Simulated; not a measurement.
# Ho2Si4Pt4, PBE: a self-consistent calculation at fixed positions

Program: an electronic-structure code (development build), plane waves with its own PAW datasets. The cell is strained, with displaced atoms. It was generated, and needn't be a real material.

## Input

Lengths are in Å, energies in eV and positions fractional. Keys for the starting density, mixing and convergence are left out.

```yaml
crystal:
  lattice:
    - [-2.089445, 2.094979, 4.950249]
    - [4.158882, 0.013994, -0.014343]
    - [2.117433, 6.260312, -4.928054]
  atoms:
    - { symbol: Ho, position: [0.999248, 0.01713, 0.982292] }
    - { symbol: Ho, position: [0.462104, 0.962633, 0.492428] }
    - { symbol: Si, position: [0.048769, 0.355127, 0.287611] }
    - { symbol: Si, position: [0.548826, 0.373032, 0.820709] }
    - { symbol: Si, position: [0.454332, 0.6307, 0.19864] }
    - { symbol: Si, position: [0.943007, 0.631286, 0.688536] }
    - { symbol: Pt, position: [0.145869, 0.290076, 0.629195] }
    - { symbol: Pt, position: [0.611009, 0.243248, 0.130713] }
    - { symbol: Pt, position: [0.367062, 0.747603, 0.875619] }
    - { symbol: Pt, position: [0.84679, 0.727039, 0.367181] }
kpoints:
  mp_grid: { grid: [4, 5, 3], shift: [0.5, 0.5, 0.0] }
magnetization:
  spin_polarized: false
scf:
  occupations: { method: fermi_dirac }
  lower_state_search: "off"
hamiltonian:
  pseudopotentials: { kind: paw }
  xc: pbe
basis:
  ecutwfc: 420
```

## Result

- Free energy: -75278.0700 eV per cell, -7527.8070 eV per atom (its zero depends on the PAW datasets)
- Energy extrapolated to zero smearing: -75277.3430 eV per cell
- Valence electrons: 130
- k-points at the start of the run: 30
- Spin: not polarised

Electrons near each atom are the smooth valence density's integral over a sphere (radii in Å: Ho 1.40, Si 1.40, Pt 1.40). The spheres may overlap, only waves up to 11 Å⁻¹ are summed, and the values aren't ionic charges.

| Atom | Electrons |
|---|---|
| Ho 1 | 18.95 |
| Ho 2 | 18.95 |
| Si 3 | 3.71 |
| Si 4 | 4.01 |
| Si 5 | 4.23 |
| Si 6 | 3.80 |
| Pt 7 | 17.29 |
| Pt 8 | 17.38 |
| Pt 9 | 17.34 |
| Pt 10 | 17.34 |

Long-wave Fourier components of the smooth valence density, as its integral over the cell times exp(-iG·r), in electrons:

| h k l | d, Å | Re | Im |
|---|---|---|---|
| 0 0 1 | 7.680 | 0.86 | 0.21 |
| 1 0 0 | 5.184 | -3.43 | -5.01 |
| 1 0 -1 | 4.937 | -24.7 | -1.56 |
| 1 0 1 | 3.855 | 31.1 | 6.39 |
| 1 -1 -1 | 3.842 | 28.7 | -0.39 |
| 0 0 2 | 3.840 | 22.5 | 4.86 |
| 0 1 0 | 3.823 | 21.1 | 2.19 |
| 0 1 1 | 3.666 | 3.90 | -5.63 |
| 1 -1 0 | 3.655 | -0.51 | 2.33 |
| 1 0 -2 | 3.564 | 1.99 | -6.51 |
| 1 -1 -2 | 3.253 | -1.61 | -0.58 |
| 0 1 -1 | 3.222 | 3.20 | -4.24 |
| 0 1 2 | 2.957 | -12.1 | 6.90 |
| 1 -1 1 | 2.937 | -12.2 | 1.30 |

This state isn't known to be the ground state.
